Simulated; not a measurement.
# Sb2In2I2, a composed functional: a self-consistent calculation at fixed positions

Program: an electronic-structure code (development build), plane waves with its own PAW datasets. The cell is a known structure type with other elements put in, then strained and with its atoms displaced. It was generated, and needn't be a real material.

## Input

Lengths are in Å, energies in eV and positions fractional. Keys for the starting density, mixing and convergence are left out.

```yaml
crystal:
  lattice:
    - [7.302892, -0.090707, -0.049689]
    - [0.297402, 5.709332, 3.807739]
    - [-1.150224, -0.933859, 3.780185]
  atoms:
    - { symbol: Sb, position: [0.75341, 0.4999, 0.645871] }
    - { symbol: Sb, position: [0.279356, 0.474766, 0.390981] }
    - { symbol: In, position: [0.100492, 0.253777, 0.924586] }
    - { symbol: In, position: [0.900614, 0.739077, 0.062459] }
    - { symbol: I, position: [0.642003, 0.204535, 0.229726] }
    - { symbol: I, position: [0.370883, 0.811224, 0.75777] }
kpoints:
  mp_grid: { grid: [3, 3, 5], shift: [0.0, 0.5, 0.0] }
magnetization:
  spin_polarized: false
scf:
  occupations: { method: fermi_dirac }
  lower_state_search: "off"
hamiltonian:
  pseudopotentials: { kind: paw }
  xc: { exchange: r2scan, correlation: pbe }
basis:
  ecutwfc: 500
```

## Result

- Free energy: -39273.6018 eV per cell, -6545.6003 eV per atom (its zero depends on the PAW datasets)
- Energy extrapolated to zero smearing: -39273.5145 eV per cell
- Valence electrons: 90
- k-points at the start of the run: 23
- Spin: not polarised

Electrons near each atom are the smooth valence density's integral over a sphere (radii in Å: Sb 1.40, In 1.40, I 1.40). The spheres may overlap, only waves up to 11 Å⁻¹ are summed, and the values aren't ionic charges.

| Atom | Electrons |
|---|---|
| Sb 1 | 13.12 |
| Sb 2 | 13.02 |
| In 3 | 11.42 |
| In 4 | 11.38 |
| I 5 | 15.10 |
| I 6 | 15.07 |

Long-wave Fourier components of the smooth valence density, as its integral over the cell times exp(-iG·r), in electrons:

| h k l | d, Å | Re | Im |
|---|---|---|---|
| 1 0 0 | 6.937 | -3.61 | 0.93 |
| 0 1 0 | 6.469 | -17.1 | -2.54 |
| 1 1 0 | 5.073 | 0.66 | -1.51 |
| 1 -1 0 | 4.450 | -10.0 | -1.13 |
| 0 1 1 | 3.777 | -1.84 | 0.15 |
| 1 0 -1 | 3.760 | 5.48 | 1.35 |
| 1 -1 -1 | 3.723 | 4.99 | -0.07 |
| 0 0 1 | 3.665 | 3.80 | 2.38 |
| 2 0 0 | 3.469 | -16.8 | 4.19 |
| 2 1 0 | 3.238 | -17.7 | 0.16 |
| 0 2 0 | 3.234 | -14.4 | 3.91 |
| 1 2 0 | 3.090 | 10.2 | -3.20 |
| 2 0 -1 | 3.035 | 28.2 | -3.20 |
| 1 1 1 | 3.021 | 27.5 | -2.92 |

This state isn't known to be the ground state.
